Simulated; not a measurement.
# O2, RPBE: a self-consistent calculation at fixed positions

Program: an electronic-structure code (development build), plane waves with its own PAW datasets. The system is an isolated atom, molecule or cluster in a periodic box.

## Input

Lengths are in Å, energies in eV and positions fractional. Keys for the starting density, mixing and convergence are left out.

```yaml
crystal:
  lattice:
    - [10.053302, 0.0, 0.0]
    - [0.0, 11.384668, 0.0]
    - [0.0, 0.0, 12.557356]
  atoms:
    - { symbol: O, position: [0.330075, 0.714399, 0.070379] }
    - { symbol: O, position: [0.257516, 0.760797, 0.971714] }
kpoints:
  mp_grid: { grid: [1, 1, 1], shift: [0.0, 0.0, 0.0] }
magnetization:
  spin_polarized: false
scf:
  occupations: { method: fermi_dirac }
  lower_state_search: "off"
hamiltonian:
  pseudopotentials: { kind: paw }
  xc: rpbe
basis:
  ecutwfc: 420
```

## Result

- Free energy: -1131.3221 eV per cell, -565.6611 eV per atom (its zero depends on the PAW datasets)
- Energy extrapolated to zero smearing: -1131.1835 eV per cell
- Valence electrons: 12
- k-points at the start of the run: 1
- Spin: not polarised

Electrons near each atom are the smooth valence density's integral over a sphere (radii in Å: O 0.95). The spheres may overlap, only waves up to 11 Å⁻¹ are summed, and the values aren't ionic charges.

| Atom | Electrons |
|---|---|
| O 1 | 5.23 |
| O 2 | 5.23 |

Long-wave Fourier components of the smooth valence density, as its integral over the cell times exp(-iG·r), in electrons:

| h k l | d, Å | Re | Im |
|---|---|---|---|
| 0 0 1 | 12.557 | 11.1 | -1.47 |
| 0 1 0 | 11.385 | -0.90 | 11.5 |
| 1 0 0 | 10.053 | -3.07 | -10.9 |
| 0 1 1 | 8.434 | 0.61 | 11.2 |
| 0 1 -1 | 8.434 | -2.14 | 10.0 |
| 1 0 1 | 7.848 | -3.86 | -8.95 |
| 1 0 -1 | 7.848 | -1.61 | -11.2 |
| 1 1 0 | 7.536 | 11.0 | -2.20 |
| 1 -1 0 | 7.536 | -9.86 | 3.64 |
| 1 1 1 | 6.462 | 9.66 | -3.30 |
| 1 1 -1 | 6.462 | 10.7 | -0.70 |
| 1 -1 1 | 6.462 | -7.59 | 4.00 |
| 1 -1 -1 | 6.462 | -10.7 | 2.41 |
| 0 0 2 | 6.279 | 8.65 | -2.34 |

This state isn't known to be the ground state.
